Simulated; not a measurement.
# Ge4Ce2Ni2, r2SCAN: a self-consistent calculation at fixed positions

Program: an electronic-structure code (development build), plane waves with its own PAW datasets. The cell is strained, with displaced atoms. It was generated, and needn't be a real material.

## Input

Lengths are in Å, energies in eV and positions fractional. Keys for the starting density, mixing and convergence are left out.

```yaml
crystal:
  lattice:
    - [4.304618, -0.035145, -0.079281]
    - [2.221761, -8.544861, -0.10869]
    - [0.078557, -0.034622, -4.312191]
  atoms:
    - { symbol: Ge, position: [0.430878, 0.102296, 0.760308] }
    - { symbol: Ge, position: [0.563974, 0.906738, 0.276627] }
    - { symbol: Ce, position: [0.125069, 0.795745, 0.707976] }
    - { symbol: Ce, position: [0.908611, 0.225035, 0.337429] }
    - { symbol: Ge, position: [0.693494, 0.490774, 0.683513] }
    - { symbol: Ge, position: [0.214322, 0.520313, 0.198802] }
    - { symbol: Ni, position: [0.33571, 0.360361, 0.791406] }
    - { symbol: Ni, position: [0.653303, 0.623764, 0.222784] }
kpoints:
  mp_grid: { grid: [4, 2, 4], shift: [0.0, 0.5, 0.0] }
magnetization:
  spin_polarized: false
scf:
  occupations: { method: fermi_dirac }
  lower_state_search: standard
hamiltonian:
  pseudopotentials: { kind: paw }
  xc: r2scan
basis:
  ecutwfc: 500
```

## Result

- Free energy: -42085.8005 eV per cell, -5260.7251 eV per atom (its zero depends on the PAW datasets)
- Energy extrapolated to zero smearing: -42085.6163 eV per cell
- Valence electrons: 116
- k-points at the start of the run: 16
- Spin: not polarised

Electrons near each atom are the smooth valence density's integral over a sphere (radii in Å: Ge 1.40, Ce 1.40, Ni 1.38). The spheres may overlap, only waves up to 11 Å⁻¹ are summed, and the values aren't ionic charges.

| Atom | Electrons |
|---|---|
| Ge 1 | 13.10 |
| Ge 2 | 13.00 |
| Ce 3 | 9.26 |
| Ce 4 | 9.31 |
| Ge 5 | 13.32 |
| Ge 6 | 13.23 |
| Ni 7 | 18.06 |
| Ni 8 | 17.98 |

Long-wave Fourier components of the smooth valence density, as its integral over the cell times exp(-iG·r), in electrons:

| h k l | d, Å | Re | Im |
|---|---|---|---|
| 0 1 0 | 8.526 | -23.5 | -1.18 |
| 0 0 1 | 4.310 | -1.26 | 0.27 |
| 0 2 0 | 4.263 | 14.6 | -0.52 |
| 1 1 0 | 4.187 | -15.7 | -1.42 |
| 1 0 0 | 4.156 | -28.1 | -2.48 |
| 0 1 1 | 3.871 | 19.6 | 2.05 |
| 0 1 -1 | 3.822 | -30.2 | -2.44 |
| 1 2 0 | 3.457 | 1.32 | 4.07 |
| 1 -1 0 | 3.404 | 12.5 | -0.91 |
| 1 1 1 | 3.064 | -22.6 | 13.2 |
| 0 2 1 | 3.055 | -14.0 | -5.95 |
| 1 0 1 | 3.039 | 15.2 | -13.7 |
| 0 2 -1 | 3.007 | 16.5 | 1.58 |
| 1 1 -1 | 2.946 | 11.8 | 5.79 |

This state isn't known to be the ground state.
